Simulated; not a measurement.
# HoPb3, r2SCAN: a self-consistent calculation at fixed positions

Program: an electronic-structure code (development build), plane waves with its own PAW datasets. The cell is a known structure type with other elements put in, then strained and with its atoms displaced. It was generated, and needn't be a real material.

## Input

Lengths are in Å, energies in eV and positions fractional. Keys for the starting density, mixing and convergence are left out.

```yaml
crystal:
  lattice:
    - [4.671085, 0.02024, 0.033211]
    - [0.02024, 4.696513, 0.014028]
    - [0.033211, 0.014028, 4.676627]
  atoms:
    - { symbol: Ho, position: [0.028672, 0.977911, 0.068282] }
    - { symbol: Pb, position: [0.982634, 0.539615, 0.440574] }
    - { symbol: Pb, position: [0.450686, 0.023408, 0.542] }
    - { symbol: Pb, position: [0.448091, 0.621127, 0.048898] }
kpoints:
  mp_grid: { grid: [4, 4, 4], shift: [0.5, 0.5, 0.5] }
magnetization:
  spin_polarized: false
scf:
  occupations: { method: cold, width: 0.1527 }
hamiltonian:
  pseudopotentials: { kind: paw }
  xc: r2scan
basis:
  ecutwfc: 500
```

## Result

- Free energy: -47089.1610 eV per cell, -11772.2903 eV per atom (its zero depends on the PAW datasets)
- Energy extrapolated to zero smearing: -47089.1386 eV per cell
- Valence electrons: 63
- k-points at the start of the run: 32
- Spin: not polarised

Electrons near each atom are the smooth valence density's integral over a sphere (radii in Å: Ho 1.40, Pb 1.40). The spheres may overlap, only waves up to 11 Å⁻¹ are summed, and the values aren't ionic charges.

| Atom | Electrons |
|---|---|
| Ho 1 | 19.23 |
| Pb 2 | 12.26 |
| Pb 3 | 12.19 |
| Pb 4 | 12.35 |

Long-wave Fourier components of the smooth valence density, as its integral over the cell times exp(-iG·r), in electrons:

| h k l | d, Å | Re | Im |
|---|---|---|---|
| 0 1 0 | 4.696 | 9.47 | 10.7 |
| 0 0 1 | 4.676 | 5.55 | -11.4 |
| 1 0 0 | 4.671 | 7.23 | -8.52 |
| 1 0 1 | 3.328 | 4.40 | -12.0 |
| 1 1 0 | 3.326 | 5.61 | -4.28 |
| 0 1 1 | 3.324 | 10.5 | 7.51 |
| 0 1 -1 | 3.304 | 3.12 | 5.75 |
| 1 -1 0 | 3.298 | 2.31 | -3.92 |
| 1 0 -1 | 3.281 | 6.23 | 5.27 |
| 1 1 1 | 2.729 | 29.6 | -9.46 |
| 1 -1 1 | 2.702 | 25.3 | 1.78 |
| 1 1 -1 | 2.692 | 30.0 | 3.41 |
| 1 -1 -1 | 2.688 | 25.2 | 12.1 |
| 0 2 0 | 2.348 | 21.0 | -6.58 |

This state isn't known to be the ground state.
